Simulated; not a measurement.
# OH2, a composed functional: a self-consistent calculation at fixed positions

Program: an electronic-structure code (development build), plane waves with its own PAW datasets. The system is an isolated atom, molecule or cluster in a periodic box.

## Input

Lengths are in Å, energies in eV and positions fractional. Keys for the starting density, mixing and convergence are left out.

```yaml
crystal:
  lattice:
    - [8.791013, 0.0, 0.0]
    - [0.0, 9.771357, 0.0]
    - [0.0, 0.0, 8.646432]
  atoms:
    - { symbol: O, position: [0.530234057, 0.49404538, 0.477621161] }
    - { symbol: H, position: [0.469765943, 0.577364872, 0.484541131] }
    - { symbol: H, position: [0.471228869, 0.422635128, 0.522378839] }
kpoints:
  mp_grid: { grid: [1, 1, 1], shift: [0, 0, 0] }
magnetization:
  spin_polarized: false
scf:
  occupations: { method: fermi_dirac, width: 0.0153 }
hamiltonian:
  pseudopotentials: { kind: paw }
  xc:
    exchange: pbe
    correlation: pbe
    exx: [{ coeff: 0.242, omega: 0.576 }, { coeff: 0.065 }]
basis:
  ecutwfc: 420
```

## Result

- Free energy: -599.0169 eV per cell, -199.6723 eV per atom (its zero depends on the PAW datasets)
- Valence electrons: 8
- k-points at the start of the run: 1
- Spin: not polarised

Electrons near each atom are the smooth valence density's integral over a sphere (radii in Å: O 0.95, H 0.66). The spheres may overlap, only waves up to 11 Å⁻¹ are summed, and the values aren't ionic charges.

| Atom | Electrons |
|---|---|
| O 1 | 5.99 |
| H 2 | 1.03 |
| H 3 | 1.09 |

Long-wave Fourier components of the smooth valence density, as its integral over the cell times exp(-iG·r), in electrons:

| h k l | d, Å | Re | Im |
|---|---|---|---|
| 0 1 0 | 9.771 | -7.58 | -0.24 |
| 1 0 0 | 8.791 | -7.49 | 0.96 |
| 0 0 1 | 8.646 | -7.53 | -0.86 |
| 1 1 0 | 6.535 | 7.15 | -0.72 |
| 1 -1 0 | 6.535 | 7.07 | -1.18 |
| 0 1 1 | 6.475 | 7.16 | 1.05 |
| 0 1 -1 | 6.475 | 7.13 | -0.61 |
| 1 0 1 | 6.164 | 7.21 | -0.10 |
| 1 0 -1 | 6.164 | 6.92 | -1.71 |
| 1 1 1 | 5.214 | -6.90 | -0.11 |
| 1 1 -1 | 5.214 | -6.59 | 1.48 |
| 1 -1 1 | 5.214 | -6.79 | 0.34 |
| 1 -1 -1 | 5.214 | -6.54 | 1.87 |
| 0 2 0 | 4.886 | 6.48 | 0.43 |

This state isn't known to be the ground state.
